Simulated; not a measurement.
# Cd2Se4O10, PBE: a self-consistent calculation at fixed positions

Program: an electronic-structure code (development build), plane waves with its own PAW datasets. The cell matches entry 2010004 of the Crystallography Open Database, at 1.036 times its volume per atom.

## Input

Lengths are in Å, energies in eV and positions fractional. Keys for the starting density, mixing and convergence are left out.

```yaml
crystal:
  lattice:
    - [4.05907, 5.725899, 0.0]
    - [4.05907, -5.725899, 0.0]
    - [2.98806, 0.0, -5.307285]
  atoms:
    - { symbol: Cd, position: [0.58867, 0.41133, 0.75] }
    - { symbol: Cd, position: [0.41133, 0.58867, 0.25] }
    - { symbol: Se, position: [0.28494, 0.00388, 0.38141] }
    - { symbol: Se, position: [0.99612, 0.71506, 0.11859] }
    - { symbol: Se, position: [0.71506, 0.99612, 0.61859] }
    - { symbol: Se, position: [0.00388, 0.28494, 0.88141] }
    - { symbol: O, position: [0.4752, 0.9204, 0.2771] }
    - { symbol: O, position: [0.0796, 0.5248, 0.2229] }
    - { symbol: O, position: [0.5248, 0.0796, 0.7229] }
    - { symbol: O, position: [0.9204, 0.4752, 0.7771] }
    - { symbol: O, position: [0.4043, 0.2749, 0.1825] }
    - { symbol: O, position: [0.7251, 0.5957, 0.3175] }
    - { symbol: O, position: [0.5957, 0.7251, 0.8175] }
    - { symbol: O, position: [0.2749, 0.4043, 0.6825] }
    - { symbol: O, position: [0.0865, 0.9135, 0.25] }
    - { symbol: O, position: [0.9135, 0.0865, 0.75] }
kpoints:
  mp_grid: { grid: [3, 3, 4], shift: [0.0, 0.0, 0.0] }
magnetization:
  spin_polarized: false
scf:
  occupations: { method: fermi_dirac }
  lower_state_search: "off"
hamiltonian:
  pseudopotentials: { kind: paw }
  xc: pbe
basis:
  ecutwfc: 420
```

## Result

- Free energy: -44048.9462 eV per cell, -2753.0591 eV per atom (its zero depends on the PAW datasets)
- Energy extrapolated to zero smearing: -44048.9462 eV per cell
- Valence electrons: 164
- k-points at the start of the run: 14
- Spin: not polarised

Electrons near each atom are the smooth valence density's integral over a sphere (radii in Å: Cd 1.40, Se 1.40, O 0.95). The spheres may overlap, only waves up to 11 Å⁻¹ are summed, and the values aren't ionic charges.

| Atom | Electrons |
|---|---|
| Cd 1 | 18.60 |
| Cd 2 | 18.60 |
| Se 3 | 16.56 |
| Se 4 | 16.56 |
| Se 5 | 16.56 |
| Se 6 | 16.56 |
| O 7 | 5.75 |
| O 8 | 5.75 |
| O 9 | 5.75 |
| O 10 | 5.75 |
| O 11 | 5.76 |
| O 12 | 5.76 |
| O 13 | 5.76 |
| O 14 | 5.76 |
| O 15 | 5.76 |
| O 16 | 5.76 |

Long-wave Fourier components of the smooth valence density, as the integral over the cell of the density times exp(-iG·r), in electrons:

| h k l | d, Å | Re | Im |
|---|---|---|---|
| 0 1 0 | 6.018 | -10.8 | 0.00 |
| 1 0 0 | 6.018 | -10.8 | 0.00 |
| 1 -1 0 | 5.726 | 4.17 | 0.00 |
| 0 1 1 | 5.200 | 19.1 | 0.00 |
| 1 0 1 | 5.200 | -19.1 | 0.00 |
| 1 -1 1 | 3.892 | -20.0 | 0.00 |
| 1 -1 -1 | 3.892 | 20.0 | 0.00 |
| 1 1 0 | 3.537 | 4.27 | 0.00 |
| 1 -2 0 | 3.359 | -22.6 | 0.00 |
| 2 -1 0 | 3.359 | -22.6 | 0.00 |
| 0 1 -1 | 3.347 | -57.3 | 0.00 |
| 1 0 -1 | 3.347 | 57.3 | 0.00 |
| 0 2 1 | 3.267 | -60.4 | 0.00 |
| 2 0 1 | 3.267 | 60.4 | 0.00 |

This state isn't known to be the ground state.
